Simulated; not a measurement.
# Se4Cm2, PBE +U: a self-consistent calculation at fixed positions

Program: an electronic-structure code (development build), plane waves with its own PAW datasets. The cell is strained, with displaced atoms. It was generated, and needn't be a real material.

## Input

Lengths are in Å, energies in eV and positions fractional. Keys for the starting density, mixing and convergence are left out.

```yaml
crystal:
  lattice:
    - [4.160668, 0.034094, 0.016678]
    - [0.034094, 4.182345, -0.013923]
    - [0.034076, -0.028448, 8.498388]
  atoms:
    - { symbol: Se, position: [0.994395, 0.987246, 0.987219] }
    - { symbol: Se, position: [0.543991, 0.504821, 0.003214] }
    - { symbol: Se, position: [0.518999, 0.002305, 0.608391] }
    - { symbol: Se, position: [0.994627, 0.519987, 0.378159] }
    - { symbol: Cm, position: [0.484882, 0.989699, 0.279463] }
    - { symbol: Cm, position: [0.996646, 0.513242, 0.729414] }
kpoints:
  mp_grid: { grid: [4, 4, 2], shift: [0.5, 0.5, 0.0] }
magnetization:
  spin_polarized: true
scf:
  occupations: { method: fermi_dirac, width: 0.0391 }
hamiltonian:
  pseudopotentials: { kind: paw }
  xc: pbe
  hubbard:
    projectors: all-electron-ortho-atomic
    sites: [{ species: Cm, l: f, u_eff: 4.19 }]
basis:
  ecutwfc: 420
```

## Result

- Free energy: -54272.6096 eV per cell, -9045.4349 eV per atom (its zero depends on the PAW datasets)
- Energy extrapolated to zero smearing: -54272.6039 eV per cell
- Valence electrons: 100
- k-points at the start of the run: 16
- Spin: collinear
- Total spin moment of the cell: about 13.7 μB

Electrons near each atom are the smooth valence density's integral over a sphere (radii in Å: Se 1.40, Cm 1.40). The spheres may overlap, only waves up to 11 Å⁻¹ are summed, and the values aren't ionic charges. The spin moments are the program's own, from other spheres that don't overlap.

| Atom | Electrons | Spin moment, μB |
|---|---|---|
| Se 1 | 14.95 | -0.12 |
| Se 2 | 14.94 | -0.13 |
| Se 3 | 15.11 | -0.07 |
| Se 4 | 15.10 | -0.07 |
| Cm 5 | 15.26 | 6.76 |
| Cm 6 | 15.25 | 6.83 |

Long-wave Fourier components of the smooth valence density, as its integral over the cell times exp(-iG·r), in electrons:

| h k l | d, Å | Re | Im |
|---|---|---|---|
| 0 0 1 | 8.498 | 2.37 | 0.10 |
| 0 0 2 | 4.249 | 5.14 | 3.17 |
| 0 1 0 | 4.182 | 0.08 | 4.71 |
| 1 0 0 | 4.160 | 0.62 | 5.01 |
| 0 1 -1 | 3.762 | -2.39 | 5.28 |
| 1 0 1 | 3.748 | -0.25 | 10.1 |
| 0 1 1 | 3.742 | -0.57 | -5.02 |
| 1 0 -1 | 3.725 | 3.61 | -5.07 |
| 0 1 -2 | 2.991 | 3.67 | 13.3 |
| 1 0 2 | 2.985 | -0.58 | 22.0 |
| 1 1 0 | 2.974 | -19.3 | -0.49 |
| 0 1 2 | 2.970 | 0.31 | -13.6 |
| 1 0 -2 | 2.961 | -3.22 | -13.5 |
| 1 -1 0 | 2.925 | -18.8 | -4.93 |

This state isn't known to be the ground state. An open f shell has many self-consistent states, and a run often ends in a higher one.
